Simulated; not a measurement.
# Rb2I6Pt, r2SCAN: a self-consistent calculation at fixed positions

Program: an electronic-structure code (development build), plane waves with its own PAW datasets. The cell is strained, with displaced atoms. It was generated, and needn't be a real material.

## Input

Lengths are in Å, energies in eV and positions fractional. Keys for the starting density, mixing and convergence are left out.

```yaml
crystal:
  lattice:
    - [0.07859, 5.519694, 5.504476]
    - [5.687872, -0.162885, 5.74595]
    - [5.520297, 5.593593, 0.00469]
  atoms:
    - { symbol: Rb, position: [0.205361, 0.275737, 0.289683] }
    - { symbol: Rb, position: [0.763726, 0.730961, 0.742898] }
    - { symbol: I, position: [0.23361, 0.254983, 0.752248] }
    - { symbol: I, position: [0.742733, 0.774368, 0.244221] }
    - { symbol: I, position: [0.752854, 0.270761, 0.229572] }
    - { symbol: I, position: [0.240821, 0.750202, 0.750804] }
    - { symbol: I, position: [0.256346, 0.747503, 0.245478] }
    - { symbol: I, position: [0.763078, 0.204708, 0.749091] }
    - { symbol: Pt, position: [0.000334, 0.020085, 0.985502] }
kpoints:
  mp_grid: { grid: [3, 3, 3], shift: [0.5, 0.5, 0.0] }
magnetization:
  spin_polarized: false
scf:
  occupations: { method: fermi_dirac }
  lower_state_search: "off"
hamiltonian:
  pseudopotentials: { kind: paw }
  xc: r2scan
basis:
  ecutwfc: 500
```

## Result

- Free energy: -64268.6369 eV per cell, -7140.9597 eV per atom (its zero depends on the PAW datasets)
- Energy extrapolated to zero smearing: -64268.6203 eV per cell
- Valence electrons: 138
- k-points at the start of the run: 14
- Spin: not polarised

Electrons near each atom are the smooth valence density's integral over a sphere (radii in Å: Rb 1.40, I 1.40, Pt 1.40). The spheres may overlap, only waves up to 11 Å⁻¹ are summed, and the values aren't ionic charges.

| Atom | Electrons |
|---|---|
| Rb 1 | 7.44 |
| Rb 2 | 7.44 |
| I 3 | 15.12 |
| I 4 | 15.07 |
| I 5 | 15.08 |
| I 6 | 15.06 |
| I 7 | 15.06 |
| I 8 | 15.09 |
| Pt 9 | 16.82 |

Long-wave Fourier components of the smooth valence density, as the integral over the cell of the density times exp(-iG·r), in electrons:

| h k l | d, Å | Re | Im |
|---|---|---|---|
| 0 1 0 | 6.695 | 17.8 | -1.34 |
| 1 1 1 | 6.444 | 15.3 | -0.97 |
| 0 0 1 | 6.433 | 16.8 | 1.76 |
| 1 0 0 | 6.323 | 21.1 | 0.26 |
| 1 0 1 | 5.634 | 30.1 | 7.50 |
| 1 1 0 | 5.615 | 29.8 | -1.27 |
| 0 1 1 | 5.560 | 30.1 | 3.61 |
| 0 1 -1 | 4.062 | -0.71 | -5.83 |
| 1 2 1 | 4.040 | -2.17 | 7.10 |
| 1 -1 0 | 3.986 | -0.83 | 9.99 |
| 1 1 2 | 3.929 | -0.83 | -5.48 |
| 2 1 1 | 3.897 | -0.66 | -1.65 |
| 1 0 -1 | 3.868 | -1.44 | -1.60 |
| 1 2 0 | 3.470 | 11.0 | -0.88 |

This state isn't known to be the ground state.
